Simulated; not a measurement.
# MoNi4, PBEsol: a self-consistent calculation at fixed positions

Program: an electronic-structure code (development build), plane waves with its own PAW datasets. The cell matches entry 1523776 of the Crystallography Open Database, at 1.024 times its volume per atom.

## Input

Lengths are in Å, energies in eV and positions fractional. Keys for the starting density, mixing and convergence are left out.

```yaml
crystal:
  lattice:
    - [0.0, 0.0, 3.592843]
    - [2.883146, -2.883146, 1.796422]
    - [2.883146, 2.883146, -1.796422]
  atoms:
    - { symbol: Mo, position: [0.0, 0.0, 0.0] }
    - { symbol: Ni, position: [0.4, 0.8, 0.6] }
    - { symbol: Ni, position: [0.2, 0.4, 0.8] }
    - { symbol: Ni, position: [0.6, 0.2, 0.4] }
    - { symbol: Ni, position: [0.8, 0.6, 0.2] }
kpoints:
  mp_grid: { grid: [6, 5, 5], shift: [0.5, 0.0, 0.0] }
magnetization:
  spin_polarized: false
scf:
  occupations: { method: fermi_dirac }
  lower_state_search: "off"
hamiltonian:
  pseudopotentials: { kind: paw }
  xc: pbesol
basis:
  ecutwfc: 420
```

## Result

- Free energy: -28117.8222 eV per cell, -5623.5644 eV per atom (its zero depends on the PAW datasets)
- Energy extrapolated to zero smearing: -28117.7323 eV per cell
- Valence electrons: 86
- k-points at the start of the run: 75
- Spin: not polarised

Electrons near each atom are the smooth valence density's integral over a sphere (radii in Å: Mo 1.40, Ni 1.38). The spheres may overlap, only waves up to 11 Å⁻¹ are summed, and the values aren't ionic charges.

| Atom | Electrons |
|---|---|
| Mo 1 | 12.83 |
| Ni 2 | 17.97 |
| Ni 3 | 17.97 |
| Ni 4 | 17.97 |
| Ni 5 | 17.97 |

Long-wave Fourier components of the smooth valence density, as its integral over the cell times exp(-iG·r), in electrons:

| h k l | d, Å | Re | Im |
|---|---|---|---|
| 0 0 1 | 4.077 | -5.40 | 0.00 |
| 0 1 0 | 4.077 | -5.40 | 0.00 |
| 1 0 0 | 3.049 | -5.94 | 0.00 |
| 1 0 -1 | 3.049 | -5.94 | 0.00 |
| 1 1 0 | 3.049 | -5.94 | 0.00 |
| 1 1 -1 | 3.049 | -5.94 | 0.00 |
| 0 1 1 | 2.883 | -6.04 | 0.00 |
| 0 1 -1 | 2.883 | -6.04 | 0.00 |
| 1 2 0 | 2.095 | 47.9 | 0.00 |
| 1 0 1 | 2.095 | 47.9 | 0.00 |
| 1 0 -2 | 2.095 | -6.16 | 0.00 |
| 1 1 1 | 2.095 | -6.16 | 0.00 |
| 1 1 -2 | 2.095 | 47.9 | 0.00 |
| 1 2 -1 | 2.095 | -6.16 | 0.00 |

This state isn't known to be the ground state.
